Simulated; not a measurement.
# Ti2C2, a composed functional: a self-consistent calculation at fixed positions

Program: an electronic-structure code (development build), plane waves with its own PAW datasets. The cell is strained, with displaced atoms. It was generated, and needn't be a real material.

## Input

Lengths are in Å, energies in eV and positions fractional. Keys for the starting density, mixing and convergence are left out.

```yaml
crystal:
  lattice:
    - [-1.975097, 0.125081, 2.107008]
    - [2.196616, -0.011595, 2.328527]
    - [-0.136676, 4.356312, 0.113486]
  atoms:
    - { symbol: Ti, position: [0.04164, 0.990657, 0.976222] }
    - { symbol: Ti, position: [0.428877, 0.50862, 0.503224] }
    - { symbol: C, position: [0.9994, 0.969318, 0.506168] }
    - { symbol: C, position: [0.450941, 0.523277, 0.98233] }
kpoints:
  mp_grid: { grid: [6, 6, 4], shift: [0.5, 0.0, 0.5] }
magnetization:
  spin_polarized: false
scf:
  occupations: { method: fermi_dirac }
  lower_state_search: "off"
hamiltonian:
  pseudopotentials: { kind: paw }
  xc:
    exchange: { pbe: { weight: 1.0, kappa: 1.149, mu: 0.2032 } }
    correlation: { pbe: { weight: 1.0, beta: 0.0616 } }
basis:
  ecutwfc: 420
```

## Result

- Free energy: -5499.7346 eV per cell, -1374.9336 eV per atom (its zero depends on the PAW datasets)
- Energy extrapolated to zero smearing: -5499.7232 eV per cell
- Valence electrons: 32
- k-points at the start of the run: 72
- Spin: not polarised

Electrons near each atom are the smooth valence density's integral over a sphere (radii in Å: Ti 1.40, C 1.06). The spheres may overlap, only waves up to 11 Å⁻¹ are summed, and the values aren't ionic charges.

| Atom | Electrons |
|---|---|
| Ti 1 | 11.79 |
| Ti 2 | 11.74 |
| C 3 | 3.99 |
| C 4 | 4.01 |

Long-wave Fourier components of the smooth valence density, as its integral over the cell times exp(-iG·r), in electrons:

| h k l | d, Å | Re | Im |
|---|---|---|---|
| 0 0 1 | 4.344 | -0.11 | 2.06 |
| 0 1 0 | 3.195 | -0.02 | 1.79 |
| 1 0 0 | 2.875 | 0.58 | -5.67 |
| 0 1 -1 | 2.588 | 8.88 | -0.75 |
| 0 1 1 | 2.560 | 8.58 | 0.60 |
| 1 0 1 | 2.496 | 8.14 | 1.16 |
| 1 0 -1 | 2.310 | 6.99 | -0.13 |
| 1 1 0 | 2.206 | 13.5 | 1.55 |
| 0 0 2 | 2.172 | 13.4 | 1.56 |
| 1 -1 0 | 2.074 | 11.6 | 1.16 |
| 1 1 1 | 2.014 | 0.29 | -1.83 |
| 1 1 -1 | 1.923 | 0.14 | -3.62 |
| 1 -1 1 | 1.923 | 0.28 | -1.88 |
| 1 -1 -1 | 1.824 | 0.06 | -3.40 |

This state isn't known to be the ground state.
